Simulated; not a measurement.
# Cd4Ge3Sr, r2SCAN: a self-consistent calculation at fixed positions

Program: an electronic-structure code (development build), plane waves with its own PAW datasets. The cell is a known structure type with other elements put in, then strained and with its atoms displaced. It was generated, and needn't be a real material.

## Input

Lengths are in Å, energies in eV and positions fractional. Keys for the starting density, mixing and convergence are left out.

```yaml
crystal:
  lattice:
    - [2.195025, 3.674625, -0.012962]
    - [-2.197101, 3.675824, 0.010703]
    - [-0.06266, -2.453642, 11.400483]
  atoms:
    - { symbol: Cd, position: [0.116723, 0.121302, 0.293819] }
    - { symbol: Cd, position: [0.925301, 0.886334, 0.721727] }
    - { symbol: Cd, position: [0.331978, 0.32899, 0.920327] }
    - { symbol: Cd, position: [0.732117, 0.670666, 0.118635] }
    - { symbol: Ge, position: [0.24854, 0.108975, 0.682788] }
    - { symbol: Ge, position: [0.701346, 0.737934, 0.325576] }
    - { symbol: Ge, position: [0.108821, 0.923313, 0.003659] }
    - { symbol: Sr, position: [0.444076, 0.568415, 0.48817] }
kpoints:
  mp_grid: { grid: [5, 5, 2], shift: [0.5, 0.0, 0.0] }
magnetization:
  spin_polarized: false
scf:
  occupations: { method: fermi_dirac, width: 0.017 }
  lower_state_search: "off"
hamiltonian:
  pseudopotentials: { kind: paw }
  xc: r2scan
basis:
  ecutwfc: 500
```

## Result

- Free energy: -49533.7574 eV per cell, -6191.7197 eV per atom (its zero depends on the PAW datasets)
- Energy extrapolated to zero smearing: -49533.7547 eV per cell
- Valence electrons: 132
- k-points at the start of the run: 26
- Spin: not polarised

Electrons near each atom are the smooth valence density's integral over a sphere (radii in Å: Cd 1.40, Ge 1.40, Sr 1.40). The spheres may overlap, only waves up to 11 Å⁻¹ are summed, and the values aren't ionic charges.

| Atom | Electrons |
|---|---|
| Cd 1 | 19.08 |
| Cd 2 | 19.06 |
| Cd 3 | 18.87 |
| Cd 4 | 18.88 |
| Ge 5 | 13.35 |
| Ge 6 | 13.53 |
| Ge 7 | 13.09 |
| Sr 8 | 8.14 |

Long-wave Fourier components of the smooth valence density, as its integral over the cell times exp(-iG·r), in electrons:

| h k l | d, Å | Re | Im |
|---|---|---|---|
| 0 0 1 | 11.399 | 15.0 | -4.09 |
| 0 0 2 | 5.700 | -16.2 | 1.77 |
| 0 0 3 | 3.800 | 37.3 | -3.34 |
| 0 1 0 | 3.752 | 20.0 | 11.0 |
| 1 0 0 | 3.743 | 15.5 | -10.8 |
| 1 0 -1 | 3.688 | -16.9 | -7.34 |
| 0 1 -1 | 3.676 | -16.7 | -11.1 |
| 1 1 -1 | 3.654 | 31.0 | -1.11 |
| 1 1 0 | 3.593 | -14.0 | -11.9 |
| 0 1 1 | 3.462 | 6.42 | 10.1 |
| 1 0 1 | 3.437 | 19.9 | -0.90 |
| 1 1 -2 | 3.377 | 23.3 | 9.52 |
| 1 0 -2 | 3.315 | -36.2 | -3.75 |
| 0 1 -2 | 3.290 | -41.6 | 4.04 |

This state isn't known to be the ground state.
